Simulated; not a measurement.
# Te2I2Bi2SrF2, a composed functional: a self-consistent calculation at fixed positions

Program: an electronic-structure code (development build), plane waves with its own PAW datasets. The cell is a stack of two films. It was generated, and needn't be a real material.

## Input

Lengths are in Å, energies in eV and positions fractional. Keys for the starting density, mixing and convergence are left out.

```yaml
crystal:
  lattice:
    - [4.075412, 0.016946, -0.041022]
    - [-2.02303, 3.434591, -0.00683]
    - [-0.178302, -0.13722, 18.923469]
  atoms:
    - { symbol: Te, position: [0.694739, 0.16619, 0.092877] }
    - { symbol: Te, position: [0.689665, 0.208574, 0.487034] }
    - { symbol: I, position: [0.346537, 0.54233, 0.209807] }
    - { symbol: I, position: [0.402946, 0.541228, 0.609583] }
    - { symbol: Bi, position: [0.027328, 0.877037, 0.318115] }
    - { symbol: Bi, position: [0.027207, 0.87747, 0.718317] }
    - { symbol: Sr, position: [0.785966, 0.487475, 0.967651] }
    - { symbol: F, position: [0.821062, 0.525056, 0.839029] }
    - { symbol: F, position: [0.12789, 0.134882, 0.919267] }
kpoints:
  mp_grid: { grid: [5, 5, 1], shift: [0.0, 0.0, 0.5] }
magnetization:
  spin_polarized: false
scf:
  occupations: { method: fermi_dirac }
  lower_state_search: "off"
hamiltonian:
  pseudopotentials: { kind: paw }
  xc: { exchange: r2scan, correlation: pbesol }
basis:
  ecutwfc: 500
```

## Result

- Free energy: -59120.0082 eV per cell, -6568.8898 eV per atom (its zero depends on the PAW datasets)
- Energy extrapolated to zero smearing: -59119.9177 eV per cell
- Valence electrons: 120
- k-points at the start of the run: 13
- Spin: not polarised

Electrons near each atom are the smooth valence density's integral over a sphere (radii in Å: Te 1.40, I 1.40, Bi 1.40, Sr 1.40, F 0.96). The spheres may overlap, only waves up to 11 Å⁻¹ are summed, and the values aren't ionic charges.

| Atom | Electrons |
|---|---|
| Te 1 | 14.21 |
| Te 2 | 13.93 |
| I 3 | 15.05 |
| I 4 | 15.07 |
| Bi 5 | 12.63 |
| Bi 6 | 12.56 |
| Sr 7 | 8.14 |
| F 8 | 6.67 |
| F 9 | 6.73 |

Long-wave Fourier components of the smooth valence density, as its integral over the cell times exp(-iG·r), in electrons:

| h k l | d, Å | Re | Im |
|---|---|---|---|
| 0 0 1 | 18.919 | -0.93 | -3.21 |
| 0 0 2 | 9.460 | -2.99 | -13.9 |
| 0 0 3 | 6.306 | -0.06 | 11.8 |
| 0 0 4 | 4.730 | 1.77 | 3.67 |
| 0 0 5 | 3.784 | -14.7 | -1.42 |
| 1 0 0 | 3.519 | 2.59 | 7.40 |
| 1 -1 0 | 3.494 | 3.41 | -5.34 |
| 1 0 -1 | 3.475 | 9.20 | -1.18 |
| 1 0 1 | 3.445 | 5.16 | 14.2 |
| 0 1 0 | 3.443 | -8.18 | -5.00 |
| 1 -1 -1 | 3.442 | -15.2 | -13.6 |
| 1 -1 1 | 3.430 | 8.43 | 4.37 |
| 0 1 -1 | 3.396 | 2.29 | -3.49 |
| 0 1 1 | 3.378 | -5.04 | -9.87 |

This state isn't known to be the ground state.
